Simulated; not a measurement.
# C2CaZn2, r2SCAN: a self-consistent calculation at fixed positions

Program: an electronic-structure code (development build), plane waves with its own PAW datasets. The cell is a known structure type with other elements put in, at an estimated volume. It was generated, and needn't be a real material.

## Input

Lengths are in Å, energies in eV and positions fractional. Keys for the starting density, mixing and convergence are left out.

```yaml
crystal:
  lattice:
    - [3.723012, 0.0, 0.0]
    - [-1.861506, 3.224225, 0.0]
    - [0.0, 0.0, 6.270619]
  atoms:
    - { symbol: C, position: [0.3333, 0.6667, 0.2583] }
    - { symbol: C, position: [0.6667, 0.3333, 0.7417] }
    - { symbol: Ca, position: [0.0, 0.0, 0.0] }
    - { symbol: Zn, position: [0.3333, 0.6667, 0.6303] }
    - { symbol: Zn, position: [0.6667, 0.3333, 0.3697] }
kpoints:
  mp_grid: { grid: [6, 6, 3], shift: [0.0, 0.0, 0.0] }
magnetization:
  spin_polarized: false
scf:
  occupations: { method: fermi_dirac }
  lower_state_search: "off"
hamiltonian:
  pseudopotentials: { kind: paw }
  xc: r2scan
basis:
  ecutwfc: 500
```

## Result

- Free energy: -8973.3094 eV per cell, -1794.6619 eV per atom (its zero depends on the PAW datasets)
- Energy extrapolated to zero smearing: -8973.2519 eV per cell
- Valence electrons: 42
- k-points at the start of the run: 34
- Spin: not polarised

Electrons near each atom are the smooth valence density's integral over a sphere (radii in Å: C 1.06, Ca 1.40, Zn 1.40). The spheres may overlap, only waves up to 11 Å⁻¹ are summed, and the values aren't ionic charges.

| Atom | Electrons |
|---|---|
| C 1 | 3.47 |
| C 2 | 3.47 |
| Ca 3 | 8.50 |
| Zn 4 | 11.39 |
| Zn 5 | 11.39 |

Long-wave Fourier components of the smooth valence density, as its integral over the cell times exp(-iG·r), in electrons:

| h k l | d, Å | Re | Im |
|---|---|---|---|
| 0 0 1 | 6.271 | -6.77 | 0.00 |
| 0 1 0 | 3.224 | -5.34 | 0.00 |
| 1 0 0 | 3.224 | -5.34 | 0.00 |
| 1 -1 0 | 3.224 | -5.35 | 0.00 |
| 0 0 2 | 3.135 | -0.29 | 0.00 |
| 0 1 1 | 2.867 | 4.58 | 0.00 |
| 0 1 -1 | 2.867 | 17.6 | 0.00 |
| 1 0 1 | 2.867 | 17.6 | 0.00 |
| 1 0 -1 | 2.867 | 4.58 | 0.00 |
| 1 -1 1 | 2.867 | 4.59 | 0.00 |
| 1 -1 -1 | 2.867 | 17.6 | 0.00 |
| 0 1 2 | 2.248 | 18.0 | 0.00 |
| 0 1 -2 | 2.248 | -5.77 | 0.00 |
| 1 0 2 | 2.248 | -5.77 | 0.00 |

This state isn't known to be the ground state.
